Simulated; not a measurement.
# S6, HSE06: a self-consistent calculation at fixed positions

Program: an electronic-structure code (development build), plane waves with its own PAW datasets. The cell is a known structure type with other elements put in, at an estimated volume. It was generated, and needn't be a real material.

## Input

Lengths are in Å, energies in eV and positions fractional. Keys for the starting density, mixing and convergence are left out.

```yaml
crystal:
  lattice:
    - [5.332168, 3.078531, 1.385678]
    - [-5.332168, 3.078531, 1.385678]
    - [0.0, -6.157053, 1.385678]
  atoms:
    - { symbol: S, position: [0.28066, 0.16251, 0.91818] }
    - { symbol: S, position: [0.91818, 0.28066, 0.16251] }
    - { symbol: S, position: [0.16251, 0.91818, 0.28066] }
    - { symbol: S, position: [0.71934, 0.83749, 0.08182] }
    - { symbol: S, position: [0.08182, 0.71934, 0.83749] }
    - { symbol: S, position: [0.83749, 0.08182, 0.71934] }
kpoints:
  mp_grid: { grid: [3, 3, 3], shift: [0, 0, 0] }
magnetization:
  spin_polarized: false
scf:
  occupations: { method: fermi_dirac }
hamiltonian:
  pseudopotentials: { kind: paw }
  xc: hse06
basis:
  ecutwfc: 420
```

## Result

The hybrid ran on the mesh above. Its free energy and density were then corrected to a 5×5×5 mesh, by adding the change that a PBE run showed between the two meshes.

- Free energy: -5413.5541 eV per cell, -902.2590 eV per atom (its zero depends on the PAW datasets)
- Valence electrons: 36
- k-points at the start of the run: 6
- Spin: not polarised

Electrons near each atom are the smooth valence density's integral over a sphere (radii in Å: S 1.32). The spheres may overlap, only waves up to 11 Å⁻¹ are summed, and the values aren't ionic charges.

| Atom | Electrons |
|---|---|
| S 1 | 5.21 |
| S 2 | 5.21 |
| S 3 | 5.21 |
| S 4 | 5.21 |
| S 5 | 5.21 |
| S 6 | 5.21 |

Long-wave Fourier components of the smooth valence density, as its integral over the cell times exp(-iG·r), in electrons:

| h k l | d, Å | Re | Im |
|---|---|---|---|
| 0 1 -1 | 5.332 | 1.18 | 0.00 |
| 1 0 -1 | 5.332 | 1.18 | 0.00 |
| 1 -1 0 | 5.332 | 1.18 | 0.00 |
| 0 0 1 | 3.791 | 8.14 | 0.00 |
| 0 1 0 | 3.791 | 8.14 | 0.00 |
| 1 0 0 | 3.791 | 8.14 | 0.00 |
| 1 1 -1 | 3.090 | 1.33 | 0.00 |
| 1 -1 1 | 3.090 | 1.33 | 0.00 |
| 1 -1 -1 | 3.090 | 1.33 | 0.00 |
| 1 1 -2 | 3.079 | -5.51 | 0.00 |
| 1 -2 1 | 3.079 | -5.51 | 0.00 |
| 2 -1 -1 | 3.079 | -5.51 | 0.00 |
| 0 1 -2 | 2.673 | -0.45 | 0.00 |
| 1 0 -2 | 2.673 | -10.3 | 0.00 |

This state isn't known to be the ground state.
